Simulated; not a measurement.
# Cu2Lu2O4, r2SCAN +U: a self-consistent calculation at fixed positions

Program: an electronic-structure code (development build), plane waves with its own PAW datasets. The cell is a known structure type with other elements put in, at an estimated volume. It was generated, and needn't be a real material.

## Input

Lengths are in Å, energies in eV and positions fractional. Keys for the starting density, mixing and convergence are left out.

```yaml
crystal:
  lattice:
    - [5.82153687, 0.0, 0.0]
    - [-1.45538372, 2.52080194, 0.0]
    - [0.0, -1.68053196, 5.46482208]
  atoms:
    - { symbol: Cu, position: [0.0, 0.0, 0.0] }
    - { symbol: Cu, position: [0.5, 0.0, 0.0] }
    - { symbol: Lu, position: [0.25, 0.0, 0.5] }
    - { symbol: Lu, position: [0.75, 0.0, 0.5] }
    - { symbol: O, position: [0.1115, 0.446, 0.669] }
    - { symbol: O, position: [0.6115, 0.446, 0.669] }
    - { symbol: O, position: [0.3885, 0.554, 0.331] }
    - { symbol: O, position: [0.8885, 0.554, 0.331] }
kpoints:
  mp_grid: { grid: [4, 7, 4], shift: [0.0, 0.5, 0.0] }
magnetization:
  spin_polarized: false
scf:
  occupations: { method: fermi_dirac, width: 0.1317 }
hamiltonian:
  pseudopotentials: { kind: paw }
  xc: r2scan
  hubbard:
    projectors: all-electron-ortho-atomic
    sites: [{ species: Cu, l: d, u_eff: 4.7 }]
basis:
  ecutwfc: 500
```

## Result

- Free energy: -45021.0730 eV per cell, -5627.6341 eV per atom (its zero depends on the PAW datasets)
- Energy extrapolated to zero smearing: -45021.0679 eV per cell
- Valence electrons: 112
- k-points at the start of the run: 58
- Spin: not polarised

Electrons near each atom are the smooth valence density's integral over a sphere (radii in Å: Cu 1.40, Lu 1.40, O 0.95). The spheres may overlap, only waves up to 11 Å⁻¹ are summed, and the values aren't ionic charges.

| Atom | Electrons |
|---|---|
| Cu 1 | 18.15 |
| Cu 2 | 18.15 |
| Lu 3 | 25.20 |
| Lu 4 | 25.20 |
| O 5 | 6.02 |
| O 6 | 6.02 |
| O 7 | 6.02 |
| O 8 | 6.02 |

Eigenvalues of the Hubbard occupation matrices (for one spin):

- Cu 1 3d: 0.99 0.99 0.99 1.00 1.00
- Cu 2 3d: 0.99 0.99 0.99 1.00 1.00

Long-wave Fourier components of the smooth valence density, as the integral over the cell of the density times exp(-iG·r), in electrons:

| h k l | d, Å | Re | Im |
|---|---|---|---|
| 0 0 1 | 5.465 | -20.0 | 0.00 |
| 0 0 2 | 2.732 | 51.9 | 0.00 |
| 0 1 -1 | 2.491 | -1.26 | 0.00 |
| 2 -1 0 | 2.491 | -1.26 | 0.00 |
| 2 0 0 | 2.491 | -1.26 | 0.00 |
| 0 1 0 | 2.409 | 41.6 | 0.00 |
| 2 -1 1 | 2.409 | 41.6 | 0.00 |
| 2 0 -1 | 2.409 | 41.6 | 0.00 |
| 2 0 1 | 2.147 | 62.1 | 0.00 |
| 0 1 -2 | 2.147 | 62.1 | 0.00 |
| 2 -1 -1 | 2.147 | 62.1 | 0.00 |
| 0 1 1 | 1.998 | 7.27 | 0.00 |
| 2 -1 2 | 1.998 | 7.27 | 0.00 |
| 2 0 -2 | 1.998 | 7.27 | 0.00 |

This state isn't known to be the ground state.
